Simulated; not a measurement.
# Ca8In4, a composed functional: a self-consistent calculation at fixed positions

Program: an electronic-structure code (development build), plane waves with its own PAW datasets. The cell is strained, with displaced atoms. It was generated, and needn't be a real material.

## Input

Lengths are in Å, energies in eV and positions fractional. Keys for the starting density, mixing and convergence are left out.

```yaml
crystal:
  lattice:
    - [7.257218, 0.024066, 0.064671]
    - [0.017768, 5.187698, -0.047557]
    - [0.088807, -0.088451, 9.769464]
  atoms:
    - { symbol: Ca, position: [0.055121, 0.280903, 0.705603] }
    - { symbol: Ca, position: [0.459174, 0.686724, 0.184179] }
    - { symbol: Ca, position: [0.569897, 0.239121, 0.797538] }
    - { symbol: Ca, position: [0.920771, 0.7386, 0.323695] }
    - { symbol: In, position: [0.224108, 0.21448, 0.384648] }
    - { symbol: In, position: [0.282268, 0.750132, 0.860356] }
    - { symbol: In, position: [0.706671, 0.310264, 0.138447] }
    - { symbol: In, position: [0.769099, 0.708281, 0.618675] }
    - { symbol: Ca, position: [0.171857, 0.262528, 0.073411] }
    - { symbol: Ca, position: [0.33728, 0.738226, 0.544695] }
    - { symbol: Ca, position: [0.675968, 0.271441, 0.428885] }
    - { symbol: Ca, position: [0.823782, 0.732962, 0.925719] }
kpoints:
  mp_grid: { grid: [3, 4, 2], shift: [0.0, 0.0, 0.5] }
magnetization:
  spin_polarized: false
scf:
  occupations: { method: methfessel_paxton, width: 0.0541 }
  lower_state_search: "off"
hamiltonian:
  pseudopotentials: { kind: paw }
  xc: { exchange: rpbe, correlation: vwn5 }
basis:
  ecutwfc: 420
```

## Result

- Free energy: -37393.4024 eV per cell, -3116.1169 eV per atom (its zero depends on the PAW datasets)
- Energy extrapolated to zero smearing: -37393.4021 eV per cell
- Valence electrons: 132
- k-points at the start of the run: 12
- Spin: not polarised

Electrons near each atom are the smooth valence density's integral over a sphere (radii in Å: Ca 1.40, In 1.40). The spheres may overlap, only waves up to 11 Å⁻¹ are summed, and the values aren't ionic charges.

| Atom | Electrons |
|---|---|
| Ca 1 | 8.43 |
| Ca 2 | 8.52 |
| Ca 3 | 8.42 |
| Ca 4 | 8.45 |
| In 5 | 11.57 |
| In 6 | 11.55 |
| In 7 | 11.65 |
| In 8 | 11.63 |
| Ca 9 | 8.43 |
| Ca 10 | 8.48 |
| Ca 11 | 8.54 |
| Ca 12 | 8.46 |

Long-wave Fourier components of the smooth valence density, as its integral over the cell times exp(-iG·r), in electrons:

| h k l | d, Å | Re | Im |
|---|---|---|---|
| 0 0 1 | 9.767 | -3.39 | -0.16 |
| 1 0 0 | 7.256 | -3.15 | 3.06 |
| 1 0 1 | 5.876 | -0.92 | 1.22 |
| 1 0 -1 | 5.775 | -3.61 | -2.32 |
| 0 1 0 | 5.187 | -12.1 | 0.22 |
| 0 0 2 | 4.883 | -3.73 | 2.63 |
| 0 1 -1 | 4.616 | 10.9 | -2.63 |
| 0 1 1 | 4.547 | -15.5 | 1.36 |
| 1 1 0 | 4.234 | -0.12 | -8.55 |
| 1 -1 0 | 4.206 | 3.34 | -6.74 |
| 1 0 2 | 4.086 | 12.9 | 0.67 |
| 1 0 -2 | 4.018 | -12.0 | -5.80 |
| 1 -1 1 | 3.899 | -9.00 | -4.22 |
| 1 1 -1 | 3.891 | 8.75 | 4.50 |

This state isn't known to be the ground state.
